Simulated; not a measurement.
# Ni6Ta2, PBE0: a self-consistent calculation at fixed positions

Program: an electronic-structure code (development build), plane waves with its own PAW datasets. The cell matches entry 1538644 of the Crystallography Open Database, at 0.971 times its volume per atom.

## Input

Lengths are in Å, energies in eV and positions fractional. Keys for the starting density, mixing and convergence are left out.

```yaml
crystal:
  lattice:
    - [5.064632, 0.0, 0.0]
    - [0.0, 4.208973, 0.0]
    - [0.0, 0.0, 4.498154]
  atoms:
    - { symbol: Ni, position: [0.0, 0.5, 0.345] }
    - { symbol: Ni, position: [0.5, 0.0, 0.655] }
    - { symbol: Ni, position: [0.25, 0.0, 0.155] }
    - { symbol: Ni, position: [0.75, 0.0, 0.155] }
    - { symbol: Ni, position: [0.75, 0.5, 0.845] }
    - { symbol: Ni, position: [0.25, 0.5, 0.845] }
    - { symbol: Ta, position: [0.0, 0.0, 0.655] }
    - { symbol: Ta, position: [0.5, 0.5, 0.345] }
kpoints:
  mp_grid: { grid: [2, 3, 3], shift: [0, 0, 0] }
magnetization:
  spin_polarized: false
scf:
  occupations: { method: fermi_dirac }
hamiltonian:
  pseudopotentials: { kind: paw }
  xc: pbe0
basis:
  ecutwfc: 420
```

## Result

The hybrid ran on the mesh above. Its free energy and density were then corrected to a 4×4×4 mesh, by adding the change that a PBE run showed between the two meshes.

- Free energy: -54889.7816 eV per cell, -6861.2227 eV per atom (its zero depends on the PAW datasets)
- Valence electrons: 134
- k-points at the start of the run: 8
- Spin: not polarised

Electrons near each atom are the smooth valence density's integral over a sphere (radii in Å: Ni 1.38, Ta 1.40). The spheres may overlap, only waves up to 11 Å⁻¹ are summed, and the values aren't ionic charges.

| Atom | Electrons |
|---|---|
| Ni 1 | 18.23 |
| Ni 2 | 18.23 |
| Ni 3 | 18.16 |
| Ni 4 | 18.16 |
| Ni 5 | 18.16 |
| Ni 6 | 18.16 |
| Ta 7 | 11.40 |
| Ta 8 | 11.40 |

Long-wave Fourier components of the smooth valence density, as its integral over the cell times exp(-iG·r), in electrons:

| h k l | d, Å | Re | Im |
|---|---|---|---|
| 0 0 1 | 4.498 | 7.29 | 0.00 |
| 1 0 1 | 3.363 | 0.00 | -11.7 |
| 1 0 -1 | 3.363 | 0.00 | 11.7 |
| 1 1 0 | 3.237 | -14.2 | 0.00 |
| 1 -1 0 | 3.237 | -14.2 | 0.00 |
| 0 1 1 | 3.073 | 0.00 | -12.0 |
| 0 1 -1 | 3.073 | 0.00 | 12.0 |
| 1 1 1 | 2.627 | 8.26 | 0.00 |
| 1 1 -1 | 2.627 | 8.26 | 0.00 |
| 1 -1 1 | 2.627 | 8.26 | 0.00 |
| 1 -1 -1 | 2.627 | 8.26 | 0.00 |
| 2 0 0 | 2.532 | -14.5 | 0.00 |
| 0 0 2 | 2.249 | -28.4 | 0.00 |
| 2 0 1 | 2.207 | -42.9 | 0.00 |

This state isn't known to be the ground state.
